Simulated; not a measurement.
# NBrH4, r2SCAN with spin-orbit coupling: a self-consistent calculation at fixed positions

Program: an electronic-structure code (development build), plane waves with its own PAW datasets. The cell is strained, with displaced atoms. It was generated, and needn't be a real material.

## Input

Lengths are in Å, energies in eV and positions fractional. Keys for the starting density, mixing and convergence are left out.

```yaml
crystal:
  lattice:
    - [4.019376, -0.028272, 0.048733]
    - [-0.028272, 3.996397, -0.01904]
    - [0.048733, -0.01904, 4.054584]
  atoms:
    - { symbol: "N", position: [0.000587, 0.003789, 0.007684] }
    - { symbol: Br, position: [0.526857, 0.497255, 0.48163] }
    - { symbol: H, position: [0.127793, 0.165007, 0.153349] }
    - { symbol: H, position: [0.11587, 0.85521, 0.857251] }
    - { symbol: H, position: [0.849606, 0.831287, 0.161868] }
    - { symbol: H, position: [0.877983, 0.163901, 0.828216] }
kpoints:
  mp_grid: { grid: [5, 5, 5], shift: [0.0, 0.0, 0.0] }
magnetization:
  noncollinear: true
  spin_orbit: true
scf:
  occupations: { method: fermi_dirac }
hamiltonian:
  pseudopotentials: { kind: paw_fr }
  xc: r2scan
basis:
  ecutwfc: 500
```

## Result

- Free energy: -3240.9707 eV per cell, -540.1618 eV per atom (its zero depends on the PAW datasets)
- Energy extrapolated to zero smearing: -3240.9707 eV per cell
- Valence electrons: 16
- k-points at the start of the run: 63
- Spin: spinor wavefunctions, with every site's spin moment under 0.01 μB

Electrons near each atom are the smooth valence density's integral over a sphere (radii in Å: N 1.02, Br 1.40, H 0.66). The spheres may overlap, only waves up to 11 Å⁻¹ are summed, and the values aren't ionic charges.

| Atom | Electrons |
|---|---|
| N 1 | 5.62 |
| Br 2 | 6.12 |
| H 3 | 0.95 |
| H 4 | 1.06 |
| H 5 | 0.80 |
| H 6 | 0.79 |

Long-wave Fourier components of the smooth valence density, as its integral over the cell times exp(-iG·r), in electrons:

| h k l | d, Å | Re | Im |
|---|---|---|---|
| 0 0 1 | 4.054 | 1.14 | -0.71 |
| 1 0 0 | 4.018 | 1.48 | 0.81 |
| 0 1 0 | 3.996 | 1.10 | -0.20 |
| 1 0 1 | 2.889 | 6.84 | -0.28 |
| 0 1 -1 | 2.859 | 6.52 | -0.21 |
| 1 -1 0 | 2.853 | 6.76 | -0.39 |
| 0 1 1 | 2.833 | 6.57 | 0.19 |
| 1 0 -1 | 2.820 | 6.51 | -0.69 |
| 1 1 0 | 2.814 | 6.46 | -0.55 |
| 1 -1 1 | 2.360 | 1.65 | -0.78 |
| 1 1 1 | 2.323 | 1.61 | 0.70 |
| 1 -1 -1 | 2.308 | 1.73 | 1.31 |
| 1 1 -1 | 2.300 | 1.62 | -0.49 |
| 0 0 2 | 2.027 | 2.53 | 0.00 |

This state isn't known to be the ground state.
